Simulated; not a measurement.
# ZrRbCl6, revPBE: a self-consistent calculation at fixed positions

Program: an electronic-structure code (development build), plane waves with its own PAW datasets. The cell is a crystal's, with a point defect. It was generated, and needn't be a real material.

## Input

Lengths are in Å, energies in eV and positions fractional. Keys for the starting density, mixing and convergence are left out.

```yaml
crystal:
  lattice:
    - [-0.090116, 4.922993, 4.948061]
    - [5.256012, -0.1248, 4.982745]
    - [5.267783, 4.969447, -0.136571]
  atoms:
    - { symbol: Zr, position: [0.011342, 0.97596, 0.997116] }
    - { symbol: Rb, position: [0.266873, 0.240682, 0.265056] }
    - { symbol: Cl, position: [0.755389, 0.221783, 0.244981] }
    - { symbol: Cl, position: [0.2294, 0.760639, 0.256172] }
    - { symbol: Cl, position: [0.234907, 0.781452, 0.778527] }
    - { symbol: Cl, position: [0.758556, 0.248256, 0.757477] }
    - { symbol: Cl, position: [0.225176, 0.247505, 0.740831] }
    - { symbol: Cl, position: [0.74205, 0.775037, 0.244432] }
kpoints:
  mp_grid: { grid: [3, 3, 3], shift: [0.0, 0.5, 0.0] }
magnetization:
  spin_polarized: false
scf:
  occupations: { method: cold, width: 0.0369 }
  lower_state_search: "off"
hamiltonian:
  pseudopotentials: { kind: paw }
  xc: revpbe
basis:
  ecutwfc: 420
```

## Result

- Free energy: -13966.1623 eV per cell, -1745.7703 eV per atom (its zero depends on the PAW datasets)
- Energy extrapolated to zero smearing: -13966.1614 eV per cell
- Valence electrons: 63
- k-points at the start of the run: 14
- Spin: not polarised

Electrons near each atom are the smooth valence density's integral over a sphere (radii in Å: Zr 1.40, Rb 1.40, Cl 1.28). The spheres may overlap, only waves up to 11 Å⁻¹ are summed, and the values aren't ionic charges.

| Atom | Electrons |
|---|---|
| Zr 1 | 10.25 |
| Rb 2 | 7.45 |
| Cl 3 | 6.15 |
| Cl 4 | 6.23 |
| Cl 5 | 6.35 |
| Cl 6 | 6.17 |
| Cl 7 | 6.19 |
| Cl 8 | 6.23 |

Long-wave Fourier components of the smooth valence density, as its integral over the cell times exp(-iG·r), in electrons:

| h k l | d, Å | Re | Im |
|---|---|---|---|
| 0 0 1 | 5.979 | 10.0 | -6.90 |
| 0 1 0 | 5.962 | 13.5 | -5.65 |
| 1 0 0 | 5.898 | 11.2 | -7.38 |
| 1 1 1 | 5.765 | 15.4 | 7.60 |
| 0 1 1 | 5.306 | 14.0 | 1.62 |
| 1 1 0 | 5.031 | 13.3 | 1.00 |
| 1 0 1 | 5.006 | 13.3 | 2.05 |
| 1 0 -1 | 3.688 | 3.49 | -1.44 |
| 1 -1 0 | 3.670 | 3.43 | -1.88 |
| 1 2 1 | 3.615 | 4.21 | 1.27 |
| 1 1 2 | 3.613 | 3.62 | 2.41 |
| 0 1 -1 | 3.611 | 3.31 | 3.19 |
| 2 1 1 | 3.489 | 3.44 | -2.76 |
| 1 -1 -1 | 3.187 | 4.26 | 2.72 |

This state isn't known to be the ground state.
